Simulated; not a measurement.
# Au4Ga4, a composed functional: a self-consistent calculation at fixed positions

Program: an electronic-structure code (development build), plane waves with its own PAW datasets. The cell is strained, with displaced atoms. It was generated, and needn't be a real material.

## Input

Lengths are in Å, energies in eV and positions fractional. Keys for the starting density, mixing and convergence are left out.

```yaml
crystal:
  lattice:
    - [6.288397, -0.062039, 0.013051]
    - [-0.060779, 6.278544, -0.083999]
    - [0.00698, -0.045853, 3.387889]
  atoms:
    - { symbol: Au, position: [0.192597, 0.03155, 0.277752] }
    - { symbol: Au, position: [0.817927, 0.96486, 0.731696] }
    - { symbol: Au, position: [0.702979, 0.498743, 0.735152] }
    - { symbol: Au, position: [0.28973, 0.504161, 0.267101] }
    - { symbol: Ga, position: [0.590328, 0.186535, 0.206323] }
    - { symbol: Ga, position: [0.423562, 0.780327, 0.703794] }
    - { symbol: Ga, position: [0.087464, 0.307727, 0.7308] }
    - { symbol: Ga, position: [0.928221, 0.715053, 0.212381] }
kpoints:
  mp_grid: { grid: [2, 2, 4], shift: [0, 0, 0] }
magnetization:
  spin_polarized: false
scf:
  occupations: { method: fermi_dirac, width: 0.032 }
hamiltonian:
  pseudopotentials: { kind: paw }
  xc:
    exchange: pbe
    correlation: pbe
    exx: { coeff: 0.338, omega: 0.182 }
basis:
  ecutwfc: 420
```

## Result

The hybrid ran on the mesh above. Its free energy and density were then corrected to a 3×3×5 mesh, by adding the change that a PBE run showed between the two meshes.

- Free energy: -67748.2379 eV per cell, -8468.5297 eV per atom (its zero depends on the PAW datasets)
- Valence electrons: 128
- k-points at the start of the run: 12
- Spin: not polarised

Electrons near each atom are the smooth valence density's integral over a sphere (radii in Å: Au 1.40, Ga 1.40). The spheres may overlap, only waves up to 11 Å⁻¹ are summed, and the values aren't ionic charges.

| Atom | Electrons |
|---|---|
| Au 1 | 18.11 |
| Au 2 | 18.16 |
| Au 3 | 18.10 |
| Au 4 | 18.17 |
| Ga 5 | 12.06 |
| Ga 6 | 12.18 |
| Ga 7 | 12.41 |
| Ga 8 | 12.41 |

Long-wave Fourier components of the smooth valence density, as its integral over the cell times exp(-iG·r), in electrons:

| h k l | d, Å | Re | Im |
|---|---|---|---|
| 1 0 0 | 6.287 | 4.13 | -0.76 |
| 0 1 0 | 6.276 | -0.67 | 1.86 |
| 1 -1 0 | 4.486 | 13.7 | 1.88 |
| 1 1 0 | 4.399 | 3.73 | 2.12 |
| 0 0 1 | 3.387 | -5.40 | 0.29 |
| 2 0 0 | 3.144 | -18.9 | -1.63 |
| 0 2 0 | 3.138 | 16.2 | -0.93 |
| 0 1 -1 | 3.015 | 3.42 | 1.37 |
| 1 0 1 | 2.986 | -25.9 | 4.54 |
| 1 0 -1 | 2.977 | 26.9 | 5.32 |
| 0 1 1 | 2.948 | -4.46 | -4.59 |
| 2 -1 0 | 2.833 | 35.3 | -1.56 |
| 1 -2 0 | 2.830 | 1.01 | -4.71 |
| 2 1 0 | 2.789 | -28.1 | 4.33 |

This state isn't known to be the ground state.
